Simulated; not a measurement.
# P2Co2Nb8, r2SCAN: a self-consistent calculation at fixed positions

Program: an electronic-structure code (development build), plane waves with its own PAW datasets. The cell matches entry 1533943 of the Crystallography Open Database, at 1.018 times its volume per atom.

## Input

Lengths are in Å, energies in eV and positions fractional. Keys for the starting density, mixing and convergence are left out.

```yaml
crystal:
  lattice:
    - [6.154027, 0.0, 0.0]
    - [0.0, 6.154027, 0.0]
    - [0.0, 0.0, 5.02542]
  atoms:
    - { symbol: P, position: [0.5, 0.5, 0.25] }
    - { symbol: P, position: [0.5, 0.5, 0.75] }
    - { symbol: Co, position: [0.0, 0.0, 0.25] }
    - { symbol: Co, position: [0.0, 0.0, 0.75] }
    - { symbol: Nb, position: [0.162, 0.662, 0.0] }
    - { symbol: Nb, position: [0.338, 0.162, 0.0] }
    - { symbol: Nb, position: [0.838, 0.338, 0.0] }
    - { symbol: Nb, position: [0.662, 0.838, 0.0] }
    - { symbol: Nb, position: [0.162, 0.338, 0.5] }
    - { symbol: Nb, position: [0.338, 0.838, 0.5] }
    - { symbol: Nb, position: [0.838, 0.662, 0.5] }
    - { symbol: Nb, position: [0.662, 0.162, 0.5] }
kpoints:
  mp_grid: { grid: [3, 3, 4], shift: [0.5, 0.5, 0.5] }
magnetization:
  spin_polarized: false
scf:
  occupations: { method: cold, width: 0.1191 }
  lower_state_search: "off"
hamiltonian:
  pseudopotentials: { kind: paw }
  xc: r2scan
basis:
  ecutwfc: 500
```

## Result

- Free energy: -48295.7908 eV per cell, -4024.6492 eV per atom (its zero depends on the PAW datasets)
- Energy extrapolated to zero smearing: -48295.7907 eV per cell
- Valence electrons: 148
- k-points at the start of the run: 6
- Spin: not polarised

Electrons near each atom are the smooth valence density's integral over a sphere (radii in Å: P 1.39, Co 1.39, Nb 1.40). The spheres may overlap, only waves up to 11 Å⁻¹ are summed, and the values aren't ionic charges.

| Atom | Electrons |
|---|---|
| P 1 | 5.19 |
| P 2 | 5.19 |
| Co 3 | 17.24 |
| Co 4 | 17.24 |
| Nb 5 | 11.39 |
| Nb 6 | 11.39 |
| Nb 7 | 11.39 |
| Nb 8 | 11.39 |
| Nb 9 | 11.39 |
| Nb 10 | 11.39 |
| Nb 11 | 11.39 |
| Nb 12 | 11.39 |

Long-wave Fourier components of the smooth valence density, as its integral over the cell times exp(-iG·r), in electrons:

| h k l | d, Å | Re | Im |
|---|---|---|---|
| 0 1 0 | 6.154 | 23.8 | 0.00 |
| 1 0 0 | 6.154 | 23.8 | 0.00 |
| 1 1 0 | 4.352 | 14.7 | 0.00 |
| 1 -1 0 | 4.352 | 14.7 | 0.00 |
| 0 2 0 | 3.077 | 4.26 | 0.00 |
| 2 0 0 | 3.077 | 4.26 | 0.00 |
| 1 2 0 | 2.752 | 21.2 | 0.00 |
| 1 -2 0 | 2.752 | 21.2 | 0.00 |
| 2 1 0 | 2.752 | 21.2 | 0.00 |
| 2 -1 0 | 2.752 | 21.2 | 0.00 |
| 0 0 2 | 2.513 | 17.8 | 0.00 |
| 1 2 1 | 2.414 | -30.7 | 0.00 |
| 1 2 -1 | 2.414 | -30.7 | 0.00 |
| 1 -2 1 | 2.414 | 30.7 | 0.00 |

This state isn't known to be the ground state.
